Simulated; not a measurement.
# HoSn3, r2SCAN: a self-consistent calculation at fixed positions

Program: an electronic-structure code (development build), plane waves with its own PAW datasets. The cell is a known structure type with other elements put in, at an estimated volume. It was generated, and needn't be a real material.

## Input

Lengths are in Å, energies in eV and positions fractional. Keys for the starting density, mixing and convergence are left out.

```yaml
crystal:
  lattice:
    - [4.672712, 0.0, 0.0]
    - [0.0, 4.672712, 0.0]
    - [0.0, 0.0, 4.672712]
  atoms:
    - { symbol: Ho, position: [0.0, 0.0, 0.0] }
    - { symbol: Sn, position: [0.0, 0.5, 0.5] }
    - { symbol: Sn, position: [0.5, 0.0, 0.5] }
    - { symbol: Sn, position: [0.5, 0.5, 0.0] }
kpoints:
  mp_grid: { grid: [4, 4, 4], shift: [0.0, 0.0, 0.0] }
magnetization:
  spin_polarized: false
scf:
  occupations: { method: fermi_dirac }
  lower_state_search: standard
hamiltonian:
  pseudopotentials: { kind: paw }
  xc: r2scan
basis:
  ecutwfc: 500
```

## Result

- Free energy: -29445.7388 eV per cell, -7361.4347 eV per atom (its zero depends on the PAW datasets)
- Energy extrapolated to zero smearing: -29445.5556 eV per cell
- Valence electrons: 63
- k-points at the start of the run: 36 (the crystal's symmetry wasn't imposed)
- Spin: not polarised

Electrons near each atom are the smooth valence density's integral over a sphere (radii in Å: Ho 1.40, Sn 1.40). The spheres may overlap, only waves up to 11 Å⁻¹ are summed, and the values aren't ionic charges.

| Atom | Electrons |
|---|---|
| Ho 1 | 18.93 |
| Sn 2 | 12.22 |
| Sn 3 | 12.22 |
| Sn 4 | 12.22 |

Long-wave Fourier components of the smooth valence density, as its integral over the cell times exp(-iG·r), in electrons:

| h k l | d, Å | Re | Im |
|---|---|---|---|
| 0 0 1 | 4.673 | 6.15 | 0.00 |
| 0 1 0 | 4.673 | 6.15 | 0.00 |
| 1 0 0 | 4.673 | 6.15 | 0.00 |
| 0 1 1 | 3.304 | 5.53 | 0.00 |
| 0 1 -1 | 3.304 | 5.53 | 0.00 |
| 1 0 1 | 3.304 | 5.53 | 0.00 |
| 1 0 -1 | 3.304 | 5.53 | 0.00 |
| 1 1 0 | 3.304 | 5.53 | 0.00 |
| 1 -1 0 | 3.304 | 5.53 | 0.00 |
| 1 1 1 | 2.698 | 34.7 | 0.00 |
| 1 1 -1 | 2.698 | 34.7 | 0.00 |
| 1 -1 1 | 2.698 | 34.7 | 0.00 |
| 1 -1 -1 | 2.698 | 34.7 | 0.00 |
| 0 0 2 | 2.336 | 30.0 | 0.00 |

This state isn't known to be the ground state.
